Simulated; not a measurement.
# Au4Pb2C4, PBE with spin-orbit coupling: a self-consistent calculation at fixed positions

Program: an electronic-structure code (development build), plane waves with its own PAW datasets. The cell is a known structure type with other elements put in, at an estimated volume. It was generated, and needn't be a real material.

## Input

Lengths are in Å, energies in eV and positions fractional. Keys for the starting density, mixing and convergence are left out.

```yaml
crystal:
  lattice:
    - [2.990778, 0.0, 0.0]
    - [1.495389, -5.254237, 0.0]
    - [0.0, 0.0, -10.366994]
  atoms:
    - { symbol: Au, position: [0.22403, 0.55194, 0.75] }
    - { symbol: Au, position: [0.77597, 0.44806, 0.25] }
    - { symbol: Au, position: [0.0, 0.0, 0.0] }
    - { symbol: Au, position: [0.0, 0.0, 0.5] }
    - { symbol: Pb, position: [0.47665, 0.0467, 0.75] }
    - { symbol: Pb, position: [0.52335, 0.9533, 0.25] }
    - { symbol: C, position: [0.20138, 0.59724, 0.95605] }
    - { symbol: C, position: [0.79862, 0.40276, 0.45605] }
    - { symbol: C, position: [0.79862, 0.40276, 0.04395] }
    - { symbol: C, position: [0.20138, 0.59724, 0.54395] }
kpoints:
  mp_grid: { grid: [6, 4, 2], shift: [0.0, 0.0, 0.5] }
magnetization:
  noncollinear: true
  spin_orbit: true
scf:
  occupations: { method: fermi_dirac, width: 0.0267 }
hamiltonian:
  pseudopotentials: { kind: paw_fr }
  xc: pbe
basis:
  ecutwfc: 420
```

## Result

- Free energy: -77627.7653 eV per cell, -7762.7765 eV per atom (its zero depends on the PAW datasets)
- Energy extrapolated to zero smearing: -77627.7562 eV per cell
- Valence electrons: 120
- k-points at the start of the run: 14
- Spin: spinor wavefunctions, with every site's spin moment under 0.01 μB

Electrons near each atom are the smooth valence density's integral over a sphere (radii in Å: Au 1.40, Pb 1.40, C 1.06). The spheres may overlap, only waves up to 11 Å⁻¹ are summed, and the values aren't ionic charges.

| Atom | Electrons |
|---|---|
| Au 1 | 18.03 |
| Au 2 | 18.03 |
| Au 3 | 17.96 |
| Au 4 | 17.96 |
| Pb 5 | 12.16 |
| Pb 6 | 12.16 |
| C 7 | 3.44 |
| C 8 | 3.44 |
| C 9 | 3.44 |
| C 10 | 3.44 |

Long-wave Fourier components of the smooth valence density, as its integral over the cell times exp(-iG·r), in electrons:

| h k l | d, Å | Re | Im |
|---|---|---|---|
| 0 1 0 | 5.254 | 11.8 | 0.00 |
| 0 0 2 | 5.184 | -10.6 | 0.00 |
| 0 1 1 | 4.687 | -5.75 | 0.00 |
| 0 1 -1 | 4.687 | 5.75 | 0.00 |
| 0 1 2 | 3.690 | 28.2 | 0.00 |
| 0 1 -2 | 3.690 | 28.2 | 0.00 |
| 0 1 3 | 2.887 | -0.53 | 0.00 |
| 0 1 -3 | 2.887 | 0.53 | 0.00 |
| 1 0 0 | 2.877 | 14.5 | 0.00 |
| 1 1 0 | 2.877 | 14.5 | 0.00 |
| 1 0 1 | 2.772 | 25.5 | 0.00 |
| 1 0 -1 | 2.772 | -25.5 | 0.00 |
| 1 1 1 | 2.772 | -25.5 | 0.00 |
| 1 1 -1 | 2.772 | 25.5 | 0.00 |

This state isn't known to be the ground state.
